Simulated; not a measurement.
# Te2Ni2Lu7, PBE: a self-consistent calculation at fixed positions

Program: an electronic-structure code (development build), plane waves with its own PAW datasets. The cell is strained, with displaced atoms. It was generated, and needn't be a real material.

## Input

Lengths are in Å, energies in eV and positions fractional. Keys for the starting density, mixing and convergence are left out.

```yaml
crystal:
  lattice:
    - [-2.005146, 7.495732, 4.991771]
    - [3.770229, 0.037419, -0.157927]
    - [2.153043, 7.467055, -4.885427]
  atoms:
    - { symbol: Te, position: [0.307653, 0.342334, 0.667244] }
    - { symbol: Ni, position: [0.325211, 0.107805, 0.157883] }
    - { symbol: Ni, position: [0.850036, 0.056216, 0.679739] }
    - { symbol: Te, position: [0.738041, 0.232763, 0.277487] }
    - { symbol: Lu, position: [0.111071, 0.720888, 0.622644] }
    - { symbol: Lu, position: [0.366662, 0.669621, 0.930512] }
    - { symbol: Lu, position: [0.023722, 0.041941, 0.9832] }
    - { symbol: Lu, position: [0.725864, 0.608142, 0.53761] }
    - { symbol: Lu, position: [0.471874, 0.68864, 0.237787] }
    - { symbol: Lu, position: [0.681873, 0.359642, 0.94309] }
    - { symbol: Lu, position: [0.05539, 0.391391, 0.329988] }
kpoints:
  mp_grid: { grid: [3, 5, 3], shift: [0.5, 0.5, 0.0] }
magnetization:
  spin_polarized: false
scf:
  occupations: { method: fermi_dirac }
  lower_state_search: "off"
hamiltonian:
  pseudopotentials: { kind: paw }
  xc: pbe
basis:
  ecutwfc: 420
```

## Result

- Free energy: -128770.9897 eV per cell, -11706.4536 eV per atom (its zero depends on the PAW datasets)
- Energy extrapolated to zero smearing: -128770.8506 eV per cell
- Valence electrons: 243
- k-points at the start of the run: 23
- Spin: not polarised

Electrons near each atom are the smooth valence density's integral over a sphere (radii in Å: Te 1.40, Ni 1.38, Lu 1.40). The spheres may overlap, only waves up to 11 Å⁻¹ are summed, and the values aren't ionic charges.

| Atom | Electrons |
|---|---|
| Te 1 | 14.39 |
| Ni 2 | 17.84 |
| Ni 3 | 17.57 |
| Te 4 | 14.29 |
| Lu 5 | 23.01 |
| Lu 6 | 22.95 |
| Lu 7 | 22.80 |
| Lu 8 | 22.92 |
| Lu 9 | 23.05 |
| Lu 10 | 22.90 |
| Lu 11 | 22.85 |

Long-wave Fourier components of the smooth valence density, as the integral over the cell of the density times exp(-iG·r), in electrons:

| h k l | d, Å | Re | Im |
|---|---|---|---|
| 1 0 0 | 8.192 | 7.17 | -4.11 |
| 0 0 1 | 8.079 | 9.69 | -2.06 |
| 1 0 1 | 7.480 | -32.9 | 2.59 |
| 1 0 -1 | 4.847 | -19.6 | -35.3 |
| 2 0 1 | 4.462 | 15.9 | -9.30 |
| 1 0 2 | 4.407 | -3.64 | 14.3 |
| 2 0 0 | 4.096 | -11.8 | 0.59 |
| 0 0 2 | 4.040 | 2.40 | -14.9 |
| 2 0 2 | 3.740 | 1.28 | -2.08 |
| 0 1 1 | 3.665 | 8.97 | -13.5 |
| 1 -1 0 | 3.629 | 4.60 | 15.5 |
| 1 -1 -1 | 3.607 | -11.7 | -13.3 |
| 0 1 0 | 3.413 | -21.3 | -0.85 |
| 0 1 2 | 3.267 | 10.3 | -11.2 |

This state isn't known to be the ground state. Spin polarisation was switched off, and a magnetic state may lie much lower.
